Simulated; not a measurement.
# SrScTe2, PBEsol: a self-consistent calculation at fixed positions

Program: an electronic-structure code (development build), plane waves with its own PAW datasets. The cell is a known structure type with other elements put in, at an estimated volume, with no exact symmetry. It was generated, and needn't be a real material.

## Input

Lengths are in Å, energies in eV and positions fractional. Keys for the starting density, mixing and convergence are left out.

```yaml
crystal:
  lattice:
    - [4.35368365, 0.04663906, -0.06689189]
    - [-2.13645172, 3.72322863, 0.03407642]
    - [-2.28239575, 1.22682566, 7.72932348]
  atoms:
    - { symbol: Sr, position: [0.97585, 0.00394, 0.998395] }
    - { symbol: Sc, position: [0.481545, 0.513196, 0.516941] }
    - { symbol: Te, position: [0.225432, 0.676174, 0.705561] }
    - { symbol: Te, position: [0.704681, 0.187272, 0.286366] }
kpoints:
  mp_grid: { grid: [5, 5, 3], shift: [0.0, 0.0, 0.0] }
magnetization:
  spin_polarized: false
scf:
  occupations: { method: tetrahedron }
  lower_state_search: "off"
hamiltonian:
  pseudopotentials: { kind: paw }
  xc: pbesol
basis:
  ecutwfc: 420
```

## Result

- Free energy: -19411.4302 eV per cell, -4852.8575 eV per atom (its zero depends on the PAW datasets)
- Valence electrons: 53
- k-points at the start of the run: 38
- Spin: not polarised

Electrons near each atom are the smooth valence density's integral over a sphere (radii in Å: Sr 1.40, Sc 1.40, Te 1.40). The spheres may overlap, only waves up to 11 Å⁻¹ are summed, and the values aren't ionic charges.

| Atom | Electrons |
|---|---|
| Sr 1 | 8.03 |
| Sc 2 | 9.55 |
| Te 3 | 14.30 |
| Te 4 | 14.20 |

Long-wave Fourier components of the smooth valence density, as its integral over the cell times exp(-iG·r), in electrons:

| h k l | d, Å | Re | Im |
|---|---|---|---|
| 0 0 1 | 7.693 | -8.60 | 0.93 |
| 0 0 2 | 3.846 | -6.67 | -2.49 |
| 1 0 0 | 3.732 | -3.11 | -0.31 |
| 0 1 0 | 3.697 | -2.32 | 0.16 |
| 1 -1 -1 | 3.696 | 6.12 | -3.09 |
| 1 0 -1 | 3.637 | -7.79 | -1.61 |
| 0 1 1 | 3.564 | -6.03 | -10.6 |
| 1 -1 0 | 3.520 | -8.49 | 6.86 |
| 1 -1 -2 | 3.170 | 26.5 | -0.73 |
| 0 1 -1 | 3.141 | 28.9 | 7.45 |
| 1 0 1 | 3.135 | 29.9 | 5.48 |
| 1 0 -2 | 2.972 | 8.57 | 0.28 |
| 0 1 2 | 2.910 | 6.96 | 6.18 |
| 1 -1 1 | 2.863 | 0.91 | -0.31 |

This state isn't known to be the ground state.
